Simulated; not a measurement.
# Ho2Si4Co2, a composed functional: a self-consistent calculation at fixed positions

Program: an electronic-structure code (development build), plane waves with its own PAW datasets. The cell is strained, with displaced atoms. It was generated, and needn't be a real material.

## Input

Lengths are in Å, energies in eV and positions fractional. Keys for the starting density, mixing and convergence are left out.

```yaml
crystal:
  lattice:
    - [3.711149, -0.055129, 0.047085]
    - [1.968103, -8.351264, -0.041947]
    - [-0.04663, -0.031774, -4.035258]
  atoms:
    - { symbol: Ho, position: [0.089604, 0.794019, 0.732144] }
    - { symbol: Ho, position: [0.923776, 0.217083, 0.248903] }
    - { symbol: Si, position: [0.225468, 0.499443, 0.206254] }
    - { symbol: Si, position: [0.724897, 0.502189, 0.745842] }
    - { symbol: Si, position: [0.477499, 0.094741, 0.748802] }
    - { symbol: Si, position: [0.528516, 0.89665, 0.24382] }
    - { symbol: Co, position: [0.683356, 0.644797, 0.263581] }
    - { symbol: Co, position: [0.306942, 0.373293, 0.750649] }
kpoints:
  mp_grid: { grid: [5, 2, 5], shift: [0.5, 0.5, 0.5] }
magnetization:
  spin_polarized: false
scf:
  occupations: { method: gaussian, width: 0.0173 }
  lower_state_search: "off"
hamiltonian:
  pseudopotentials: { kind: paw }
  xc: { exchange: pbe, correlation: lyp }
basis:
  ecutwfc: 420
```

## Result

- Free energy: -35417.4401 eV per cell, -4427.1800 eV per atom (its zero depends on the PAW datasets)
- Energy extrapolated to zero smearing: -35417.4330 eV per cell
- Valence electrons: 92
- k-points at the start of the run: 25
- Spin: not polarised

Electrons near each atom are the smooth valence density's integral over a sphere (radii in Å: Ho 1.40, Si 1.40, Co 1.39). The spheres may overlap, only waves up to 11 Å⁻¹ are summed, and the values aren't ionic charges.

| Atom | Electrons |
|---|---|
| Ho 1 | 19.10 |
| Ho 2 | 19.08 |
| Si 3 | 4.13 |
| Si 4 | 4.09 |
| Si 5 | 3.47 |
| Si 6 | 3.70 |
| Co 7 | 17.52 |
| Co 8 | 17.56 |

Long-wave Fourier components of the smooth valence density, as its integral over the cell times exp(-iG·r), in electrons:

| h k l | d, Å | Re | Im |
|---|---|---|---|
| 0 1 0 | 8.320 | -13.3 | 1.08 |
| 0 2 0 | 4.160 | -27.2 | 2.51 |
| 0 0 1 | 4.034 | -2.29 | 0.05 |
| 0 1 1 | 3.653 | -6.93 | -2.92 |
| 1 1 0 | 3.643 | 5.56 | -1.33 |
| 0 1 -1 | 3.607 | 6.54 | -2.47 |
| 1 0 0 | 3.599 | 12.6 | -1.37 |
| 1 2 0 | 3.125 | 9.08 | -0.49 |
| 1 -1 0 | 3.043 | 15.0 | 2.26 |
| 0 2 1 | 2.920 | -33.2 | 4.28 |
| 0 2 -1 | 2.873 | 36.3 | -3.54 |
| 0 3 0 | 2.773 | 0.81 | -1.73 |
| 1 1 -1 | 2.732 | 38.2 | -1.98 |
| 1 0 -1 | 2.723 | -34.1 | -0.25 |

This state isn't known to be the ground state.
